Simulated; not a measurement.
# BaEr2CoO5, PBE: a self-consistent calculation at fixed positions

Program: an electronic-structure code (development build), plane waves with its own PAW datasets. The cell is disordered. It was generated, and needn't be a real material.

## Input

Lengths are in Å, energies in eV and positions fractional. Keys for the starting density, mixing and convergence are left out.

```yaml
crystal:
  lattice:
    - [5.85439, -0.330579, 0.295558]
    - [-0.092589, 3.878424, 0.851064]
    - [-0.112043, 0.494436, 5.581373]
  atoms:
    - { symbol: Ba, position: [0.111661, 0.800523, 0.299477] }
    - { symbol: Er, position: [0.524983, 0.403475, 0.150687] }
    - { symbol: Er, position: [0.705532, 0.330125, 0.661239] }
    - { symbol: Co, position: [0.378851, 0.801673, 0.713612] }
    - { symbol: O, position: [0.812671, 0.857191, 0.987317] }
    - { symbol: O, position: [0.534275, 0.805644, 0.38324] }
    - { symbol: O, position: [0.313485, 0.159705, 0.883325] }
    - { symbol: O, position: [0.039155, 0.170907, 0.868451] }
    - { symbol: O, position: [0.153934, 0.441208, 0.005686] }
kpoints:
  mp_grid: { grid: [3, 5, 4], shift: [0.5, 0.0, 0.5] }
magnetization:
  spin_polarized: false
scf:
  occupations: { method: fermi_dirac }
  lower_state_search: "off"
hamiltonian:
  pseudopotentials: { kind: paw }
  xc: pbe
basis:
  ecutwfc: 420
```

## Result

- Free energy: -38077.8866 eV per cell, -4230.8763 eV per atom (its zero depends on the PAW datasets)
- Energy extrapolated to zero smearing: -38077.3278 eV per cell
- Valence electrons: 101
- k-points at the start of the run: 30
- Spin: not polarised

Electrons near each atom are the smooth valence density's integral over a sphere (radii in Å: Ba 1.40, Er 1.40, Co 1.39, O 0.95). The spheres may overlap, only waves up to 11 Å⁻¹ are summed, and the values aren't ionic charges.

| Atom | Electrons |
|---|---|
| Ba 1 | 7.61 |
| Er 2 | 20.29 |
| Er 3 | 20.24 |
| Co 4 | 16.85 |
| O 5 | 5.59 |
| O 6 | 5.67 |
| O 7 | 5.67 |
| O 8 | 5.59 |
| O 9 | 5.66 |

Long-wave Fourier components of the smooth valence density, as its integral over the cell times exp(-iG·r), in electrons:

| h k l | d, Å | Re | Im |
|---|---|---|---|
| 1 0 0 | 5.851 | -27.2 | 1.46 |
| 0 0 1 | 5.340 | 10.2 | 13.2 |
| 1 0 1 | 4.042 | 2.89 | -6.95 |
| 1 0 -1 | 3.854 | 5.32 | -9.61 |
| 0 1 0 | 3.777 | -10.3 | -7.45 |
| 0 1 1 | 3.647 | 0.37 | 0.44 |
| 1 -1 0 | 3.294 | -4.45 | -9.20 |
| 1 -1 -1 | 3.157 | 28.2 | 24.0 |
| 1 1 0 | 3.065 | 24.4 | -8.84 |
| 1 1 1 | 3.037 | 13.2 | 16.8 |
| 2 0 0 | 2.926 | 2.94 | -4.56 |
| 0 1 -1 | 2.720 | -6.17 | -16.2 |
| 0 0 2 | 2.670 | -14.5 | -16.3 |
| 2 0 1 | 2.619 | -6.78 | -20.7 |

This state isn't known to be the ground state.
